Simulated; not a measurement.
# K2Au2S2, a composed functional: a self-consistent calculation at fixed positions

Program: an electronic-structure code (development build), plane waves with its own PAW datasets. The cell matches entry 1510204 of the Crystallography Open Database, at 0.984 times its volume per atom.

## Input

Lengths are in Å, energies in eV and positions fractional. Keys for the starting density, mixing and convergence are left out.

```yaml
crystal:
  lattice:
    - [3.135251, 3.904144, 0.0]
    - [3.135251, -3.904144, 0.0]
    - [0.0, 0.0, -6.485355]
  atoms:
    - { symbol: K, position: [0.373, 0.627, 0.75] }
    - { symbol: K, position: [0.627, 0.373, 0.25] }
    - { symbol: Au, position: [0.0, 0.0, 0.0] }
    - { symbol: Au, position: [0.0, 0.0, 0.5] }
    - { symbol: S, position: [0.792, 0.208, 0.75] }
    - { symbol: S, position: [0.208, 0.792, 0.25] }
kpoints:
  mp_grid: { grid: [4, 4, 3], shift: [0.0, 0.0, 0.0] }
magnetization:
  spin_polarized: false
scf:
  occupations: { method: fermi_dirac }
  lower_state_search: "off"
hamiltonian:
  pseudopotentials: { kind: paw }
  xc: { exchange: r2scan, correlation: pbe }
basis:
  ecutwfc: 500
```

## Result

- Free energy: -31225.3803 eV per cell, -5204.2301 eV per atom (its zero depends on the PAW datasets)
- Energy extrapolated to zero smearing: -31225.3803 eV per cell
- Valence electrons: 68
- k-points at the start of the run: 14
- Spin: not polarised

Electrons near each atom are the smooth valence density's integral over a sphere (radii in Å: K 1.40, Au 1.40, S 1.32). The spheres may overlap, only waves up to 11 Å⁻¹ are summed, and the values aren't ionic charges.

| Atom | Electrons |
|---|---|
| K 1 | 7.84 |
| K 2 | 7.84 |
| Au 3 | 18.01 |
| Au 4 | 18.01 |
| S 5 | 5.55 |
| S 6 | 5.55 |

Long-wave Fourier components of the smooth valence density, as its integral over the cell times exp(-iG·r), in electrons:

| h k l | d, Å | Re | Im |
|---|---|---|---|
| 0 1 0 | 4.889 | 24.1 | 0.00 |
| 1 0 0 | 4.889 | 24.1 | 0.00 |
| 1 -1 0 | 3.904 | 21.3 | 0.00 |
| 0 1 1 | 3.904 | -1.51 | 0.00 |
| 0 1 -1 | 3.904 | 1.51 | 0.00 |
| 1 0 1 | 3.904 | 1.51 | 0.00 |
| 1 0 -1 | 3.904 | -1.51 | 0.00 |
| 1 -1 1 | 3.345 | -14.1 | 0.00 |
| 1 -1 -1 | 3.345 | 14.1 | 0.00 |
| 0 0 2 | 3.243 | 8.07 | 0.00 |
| 1 1 0 | 3.135 | 40.1 | 0.00 |
| 0 1 2 | 2.702 | 26.6 | 0.00 |
| 0 1 -2 | 2.702 | 26.6 | 0.00 |
| 1 0 2 | 2.702 | 26.6 | 0.00 |

This state isn't known to be the ground state.
